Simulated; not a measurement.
# Se4Sn2H, r2SCAN: a self-consistent calculation at fixed positions

Program: an electronic-structure code (development build), plane waves with its own PAW datasets. The cell is a known structure type with other elements put in, at an estimated volume. It was generated, and needn't be a real material.

## Input

Lengths are in Å, energies in eV and positions fractional. Keys for the starting density, mixing and convergence are left out.

```yaml
crystal:
  lattice:
    - [0.0, 5.600644, 0.0]
    - [5.600644, 0.0, 0.0]
    - [2.800322, 2.800322, -5.599663]
  atoms:
    - { symbol: Se, position: [0.35, 0.39, 0.74] }
    - { symbol: Se, position: [0.61, 0.09, 0.26] }
    - { symbol: Se, position: [0.91, 0.87, 0.74] }
    - { symbol: Se, position: [0.13, 0.65, 0.26] }
    - { symbol: Sn, position: [0.75, 0.25, 0.5] }
    - { symbol: H, position: [0.0, 0.0, 0.0] }
    - { symbol: Sn, position: [0.5, 0.5, 0.0] }
kpoints:
  mp_grid: { grid: [4, 4, 3], shift: [0.5, 0.5, 0.5] }
magnetization:
  spin_polarized: false
scf:
  occupations: { method: fermi_dirac, width: 0.016 }
  lower_state_search: "off"
hamiltonian:
  pseudopotentials: { kind: paw }
  xc: r2scan
basis:
  ecutwfc: 500
```

## Result

- Free energy: -34005.3003 eV per cell, -4857.9000 eV per atom (its zero depends on the PAW datasets)
- Energy extrapolated to zero smearing: -34005.2985 eV per cell
- Valence electrons: 93
- k-points at the start of the run: 24
- Spin: not polarised

Electrons near each atom are the smooth valence density's integral over a sphere (radii in Å: Se 1.40, Sn 1.40, H 0.66). The spheres may overlap, only waves up to 11 Å⁻¹ are summed, and the values aren't ionic charges.

| Atom | Electrons |
|---|---|
| Se 1 | 15.04 |
| Se 2 | 15.03 |
| Se 3 | 15.03 |
| Se 4 | 15.04 |
| Sn 5 | 12.35 |
| H 6 | 0.45 |
| Sn 7 | 12.37 |

Long-wave Fourier components of the smooth valence density, as its integral over the cell times exp(-iG·r), in electrons:

| h k l | d, Å | Re | Im |
|---|---|---|---|
| 0 0 1 | 5.600 | -2.70 | 0.00 |
| 0 1 0 | 5.009 | -7.83 | -5.99 |
| 0 1 1 | 5.009 | -7.82 | 5.98 |
| 1 0 0 | 5.009 | -7.82 | 5.98 |
| 1 0 1 | 5.009 | -7.82 | -5.99 |
| 1 1 1 | 3.960 | 0.16 | 0.00 |
| 1 -1 0 | 3.960 | 0.16 | 0.00 |
| 1 1 0 | 3.233 | 17.9 | 44.7 |
| 1 1 2 | 3.233 | 17.9 | -44.7 |
| 1 -1 1 | 3.233 | 17.9 | 44.7 |
| 1 -1 -1 | 3.233 | 17.9 | -44.7 |
| 0 1 2 | 3.106 | -9.71 | -11.7 |
| 0 1 -1 | 3.106 | -9.71 | 11.7 |
| 1 0 2 | 3.106 | -9.71 | 11.7 |

This state isn't known to be the ground state.
